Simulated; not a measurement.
# F4Nb2Sn2, PBEsol with spin-orbit coupling: a self-consistent calculation at fixed positions

Program: an electronic-structure code (development build), plane waves with its own PAW datasets. The cell is a known structure type with other elements put in, then strained and with its atoms displaced. It was generated, and needn't be a real material.

## Input

Lengths are in Å, energies in eV and positions fractional. Keys for the starting density, mixing and convergence are left out.

```yaml
crystal:
  lattice:
    - [3.145218, -0.009829, 0.057584]
    - [-1.581121, 2.626361, -0.064087]
    - [0.300914, -0.212973, 16.224603]
  atoms:
    - { symbol: F, position: [0.030987, 0.043601, 0.158192] }
    - { symbol: F, position: [0.977946, 0.987615, 0.661292] }
    - { symbol: F, position: [0.002618, 0.998011, 0.337015] }
    - { symbol: F, position: [0.024256, 0.042952, 0.835311] }
    - { symbol: Nb, position: [0.329561, 0.652801, 0.247858] }
    - { symbol: Nb, position: [0.688993, 0.344212, 0.749049] }
    - { symbol: Sn, position: [0.010587, 0.961881, 0.991935] }
    - { symbol: Sn, position: [0.005246, 0.960013, 0.501862] }
kpoints:
  mp_grid: { grid: [7, 7, 2], shift: [0.0, 0.0, 0.0] }
magnetization:
  noncollinear: true
  spin_orbit: true
scf:
  occupations: { method: gaussian, width: 0.2814 }
hamiltonian:
  pseudopotentials: { kind: paw_fr }
  xc: pbesol
basis:
  ecutwfc: 420
```

## Result

- Free energy: -24097.0394 eV per cell, -3012.1299 eV per atom (its zero depends on the PAW datasets)
- Energy extrapolated to zero smearing: -24096.9033 eV per cell
- Valence electrons: 82
- k-points at the start of the run: 50
- Spin: spinor wavefunctions, with every site's spin moment under 0.01 μB

Electrons near each atom are the smooth valence density's integral over a sphere (radii in Å: F 0.96, Nb 1.40, Sn 1.40). The spheres may overlap, only waves up to 11 Å⁻¹ are summed, and the values aren't ionic charges.

| Atom | Electrons |
|---|---|
| F 1 | 6.67 |
| F 2 | 6.68 |
| F 3 | 6.67 |
| F 4 | 6.68 |
| Nb 5 | 11.24 |
| Nb 6 | 11.27 |
| Sn 7 | 12.21 |
| Sn 8 | 12.21 |

Long-wave Fourier components of the smooth valence density, as its integral over the cell times exp(-iG·r), in electrons:

| h k l | d, Å | Re | Im |
|---|---|---|---|
| 0 0 1 | 16.212 | 0.13 | 0.96 |
| 0 0 2 | 8.106 | -9.77 | 0.23 |
| 0 0 3 | 5.404 | -0.32 | 1.56 |
| 0 0 4 | 4.053 | 23.3 | 1.51 |
| 0 0 5 | 3.242 | -0.23 | 3.02 |
| 1 -1 0 | 2.703 | 28.2 | -2.71 |
| 0 0 6 | 2.702 | 21.9 | 2.53 |
| 1 0 0 | 2.689 | 29.5 | -1.55 |
| 1 -1 1 | 2.686 | 9.47 | 0.15 |
| 1 0 1 | 2.661 | -11.1 | -0.49 |
| 1 -1 -1 | 2.647 | -9.42 | 0.61 |
| 1 0 -1 | 2.645 | 11.0 | -2.67 |
| 0 1 0 | 2.621 | 26.8 | 1.14 |
| 1 -1 2 | 2.599 | 10.9 | -4.57 |

This state isn't known to be the ground state.
